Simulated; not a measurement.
# Tl2Au6Rb4, PBE: a self-consistent calculation at fixed positions

Program: an electronic-structure code (development build), plane waves with its own PAW datasets. The cell is strained, with displaced atoms. It was generated, and needn't be a real material.

## Input

Lengths are in Å, energies in eV and positions fractional. Keys for the starting density, mixing and convergence are left out.

```yaml
crystal:
  lattice:
    - [5.480858, -0.007166, -0.016142]
    - [-0.008536, 6.664193, 0.08204]
    - [-0.025796, 0.110067, 8.788752]
  atoms:
    - { symbol: Tl, position: [0.238002, 0.500777, 0.584185] }
    - { symbol: Tl, position: [0.762383, 0.499666, 0.420676] }
    - { symbol: Au, position: [0.230672, 0.201661, 0.785975] }
    - { symbol: Au, position: [0.253691, 0.793545, 0.786329] }
    - { symbol: Au, position: [0.752658, 0.783711, 0.21669] }
    - { symbol: Au, position: [0.749961, 0.207566, 0.211645] }
    - { symbol: Au, position: [0.999221, 0.000662, 0.014088] }
    - { symbol: Au, position: [0.498684, 0.004851, 0.011971] }
    - { symbol: Rb, position: [0.254094, 0.009127, 0.374288] }
    - { symbol: Rb, position: [0.735731, 0.002354, 0.621195] }
    - { symbol: Rb, position: [0.256647, 0.490616, 0.130411] }
    - { symbol: Rb, position: [0.745392, 0.508659, 0.86443] }
kpoints:
  mp_grid: { grid: [4, 3, 2], shift: [0.5, 0.5, 0.5] }
magnetization:
  spin_polarized: false
scf:
  occupations: { method: fermi_dirac, width: 0.0519 }
  lower_state_search: "off"
hamiltonian:
  pseudopotentials: { kind: paw }
  xc: pbe
basis:
  ecutwfc: 420
```

## Result

- Free energy: -114855.6886 eV per cell, -9571.3074 eV per atom (its zero depends on the PAW datasets)
- Energy extrapolated to zero smearing: -114855.6864 eV per cell
- Valence electrons: 176
- k-points at the start of the run: 12
- Spin: not polarised

Electrons near each atom are the smooth valence density's integral over a sphere (radii in Å: Tl 1.40, Au 1.40, Rb 1.40). The spheres may overlap, only waves up to 11 Å⁻¹ are summed, and the values aren't ionic charges.

| Atom | Electrons |
|---|---|
| Tl 1 | 11.42 |
| Tl 2 | 11.44 |
| Au 3 | 17.95 |
| Au 4 | 17.91 |
| Au 5 | 17.99 |
| Au 6 | 17.98 |
| Au 7 | 17.99 |
| Au 8 | 17.98 |
| Rb 9 | 7.49 |
| Rb 10 | 7.49 |
| Rb 11 | 7.50 |
| Rb 12 | 7.49 |

Long-wave Fourier components of the smooth valence density, as its integral over the cell times exp(-iG·r), in electrons:

| h k l | d, Å | Re | Im |
|---|---|---|---|
| 0 0 1 | 8.787 | 30.2 | -2.61 |
| 0 1 0 | 6.663 | 29.5 | -0.77 |
| 1 0 0 | 5.481 | 2.21 | 0.03 |
| 0 1 1 | 5.374 | 35.1 | -2.33 |
| 0 1 -1 | 5.247 | 36.2 | 1.04 |
| 1 0 -1 | 4.662 | -52.5 | -1.32 |
| 1 0 1 | 4.638 | 51.0 | 0.31 |
| 0 0 2 | 4.393 | -15.6 | -5.12 |
| 1 -1 0 | 4.238 | -0.38 | -0.06 |
| 1 1 0 | 4.228 | -1.95 | -2.85 |
| 1 -1 -1 | 3.848 | -2.16 | 0.73 |
| 1 1 1 | 3.826 | 10.4 | 0.45 |
| 1 1 -1 | 3.793 | -6.17 | -0.85 |
| 1 -1 1 | 3.787 | 5.71 | -1.03 |

This state isn't known to be the ground state.
